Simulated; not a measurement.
# Zn3Ti, HSE06: a self-consistent calculation at fixed positions

Program: an electronic-structure code (development build), plane waves with its own PAW datasets. The cell is strained, with displaced atoms. It was generated, and needn't be a real material.

## Input

Lengths are in Å, energies in eV and positions fractional. Keys for the starting density, mixing and convergence are left out.

```yaml
crystal:
  lattice:
    - [3.941081, 0.035613, -0.003871]
    - [0.035613, 4.012068, -0.027132]
    - [-0.003871, -0.027132, 3.911403]
  atoms:
    - { symbol: Zn, position: [0.990881, 0.518069, 0.499267] }
    - { symbol: Zn, position: [0.494319, 0.002526, 0.502372] }
    - { symbol: Zn, position: [0.501142, 0.502077, 0.01784] }
    - { symbol: Ti, position: [0.017975, 0.991383, 0.99243] }
kpoints:
  mp_grid: { grid: [3, 3, 3], shift: [0, 0, 0] }
magnetization:
  spin_polarized: false
scf:
  occupations: { method: fermi_dirac }
hamiltonian:
  pseudopotentials: { kind: paw }
  xc: hse06
basis:
  ecutwfc: 420
```

## Result

The hybrid ran on the mesh above. Its free energy and density were then corrected to a 5×5×5 mesh, by adding the change that a PBE run showed between the two meshes.

- Free energy: -12456.4132 eV per cell, -3114.1033 eV per atom (its zero depends on the PAW datasets)
- Valence electrons: 48
- k-points at the start of the run: 14
- Spin: not polarised

Electrons near each atom are the smooth valence density's integral over a sphere (radii in Å: Zn 1.40, Ti 1.40). The spheres may overlap, only waves up to 11 Å⁻¹ are summed, and the values aren't ionic charges.

| Atom | Electrons |
|---|---|
| Zn 1 | 11.34 |
| Zn 2 | 11.35 |
| Zn 3 | 11.34 |
| Ti 4 | 10.71 |

Long-wave Fourier components of the smooth valence density, as its integral over the cell times exp(-iG·r), in electrons:

| h k l | d, Å | Re | Im |
|---|---|---|---|
| 0 1 0 | 4.011 | -0.80 | 1.56 |
| 1 0 0 | 3.941 | -0.95 | -0.72 |
| 0 0 1 | 3.911 | -0.96 | -0.56 |
| 1 1 0 | 2.837 | -1.38 | -0.27 |
| 0 1 -1 | 2.820 | -1.40 | -1.72 |
| 1 -1 0 | 2.786 | -1.37 | -2.89 |
| 0 1 1 | 2.781 | -1.42 | 1.07 |
| 1 0 -1 | 2.778 | -1.46 | -1.94 |
| 1 0 1 | 2.773 | -1.36 | 0.19 |
| 1 1 -1 | 2.308 | 26.9 | -0.12 |
| 1 1 1 | 2.284 | 26.7 | -1.33 |
| 1 -1 1 | 2.278 | 26.5 | 0.09 |
| 1 -1 -1 | 2.260 | 26.2 | 1.30 |
| 0 2 0 | 2.006 | 23.8 | -1.30 |

This state isn't known to be the ground state.
